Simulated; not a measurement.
# Cr2V4Se6Br4, r2SCAN: a self-consistent calculation at fixed positions

Program: an electronic-structure code (development build), plane waves with its own PAW datasets. The cell is a known structure type with other elements put in, then strained and with its atoms displaced. It was generated, and needn't be a real material.

## Input

Lengths are in Å, energies in eV and positions fractional. Keys for the starting density, mixing and convergence are left out.

```yaml
crystal:
  lattice:
    - [0.064239, 3.946772, -0.037202]
    - [9.811957, -1.805863, 0.062294]
    - [-4.33364, 1.99803, -10.034149]
  atoms:
    - { symbol: Cr, position: [0.298526, 0.131094, 0.449061] }
    - { symbol: Cr, position: [0.738713, 0.841208, 0.506953] }
    - { symbol: V, position: [0.01609, 0.340389, 0.239271] }
    - { symbol: V, position: [0.998555, 0.674149, 0.770169] }
    - { symbol: V, position: [0.719389, 0.339492, 0.909369] }
    - { symbol: V, position: [0.283433, 0.70474, 0.106064] }
    - { symbol: Se, position: [0.347106, 0.492159, 0.839393] }
    - { symbol: Se, position: [0.661131, 0.489692, 0.125925] }
    - { symbol: Se, position: [0.097628, 0.184826, 0.976781] }
    - { symbol: Se, position: [0.918771, 0.846745, 0.045303] }
    - { symbol: Se, position: [0.436119, 0.113589, 0.221503] }
    - { symbol: Se, position: [0.555415, 0.853435, 0.798466] }
    - { symbol: Br, position: [0.171242, 0.077141, 0.645143] }
    - { symbol: Br, position: [0.807151, 0.941719, 0.35811] }
    - { symbol: Br, position: [0.896161, 0.32513, 0.546806] }
    - { symbol: Br, position: [0.035114, 0.66561, 0.435346] }
kpoints:
  mp_grid: { grid: [5, 2, 2], shift: [0.0, 0.0, 0.0] }
magnetization:
  spin_polarized: false
scf:
  occupations: { method: fermi_dirac }
  lower_state_search: "off"
hamiltonian:
  pseudopotentials: { kind: paw }
  xc: r2scan
total_charge: 1
basis:
  ecutwfc: 500
```

## Result

- Free energy: -62477.9896 eV per cell, -3904.8743 eV per atom (its zero depends on the PAW datasets)
- Energy extrapolated to zero smearing: -62477.3977 eV per cell
- Valence electrons: 203
- k-points at the start of the run: 12
- Spin: not polarised

Electrons near each atom are the smooth valence density's integral over a sphere (radii in Å: Cr 1.40, V 1.40, Se 1.40, Br 1.40). The spheres may overlap, only waves up to 11 Å⁻¹ are summed, and the values aren't ionic charges.

| Atom | Electrons |
|---|---|
| Cr 1 | 13.23 |
| Cr 2 | 13.55 |
| V 3 | 11.46 |
| V 4 | 11.59 |
| V 5 | 11.85 |
| V 6 | 11.57 |
| Se 7 | 14.95 |
| Se 8 | 15.10 |
| Se 9 | 14.87 |
| Se 10 | 14.90 |
| Se 11 | 14.90 |
| Se 12 | 14.87 |
| Br 13 | 6.12 |
| Br 14 | 6.30 |
| Br 15 | 6.07 |
| Br 16 | 6.34 |

Long-wave Fourier components of the smooth valence density, as its integral over the cell times exp(-iG·r), in electrons:

| h k l | d, Å | Re | Im |
|---|---|---|---|
| 0 0 1 | 9.995 | 32.7 | -5.66 |
| 0 1 0 | 9.002 | 4.72 | 1.35 |
| 0 1 -1 | 8.648 | -6.13 | 7.79 |
| 0 1 1 | 5.649 | -42.7 | -9.09 |
| 0 1 -2 | 5.390 | 5.04 | -3.15 |
| 0 0 2 | 4.997 | 7.43 | 5.70 |
| 0 2 -1 | 4.914 | 9.53 | 12.5 |
| 0 2 0 | 4.501 | -17.0 | 8.07 |
| 0 2 -2 | 4.324 | -15.3 | 5.73 |
| 1 0 0 | 3.862 | 5.91 | 0.10 |
| 1 -1 1 | 3.829 | -15.9 | 4.07 |
| 0 1 2 | 3.770 | 25.1 | -0.78 |
| 1 0 1 | 3.765 | -0.29 | -2.87 |
| 1 -1 0 | 3.684 | 15.8 | -4.64 |

This state isn't known to be the ground state.
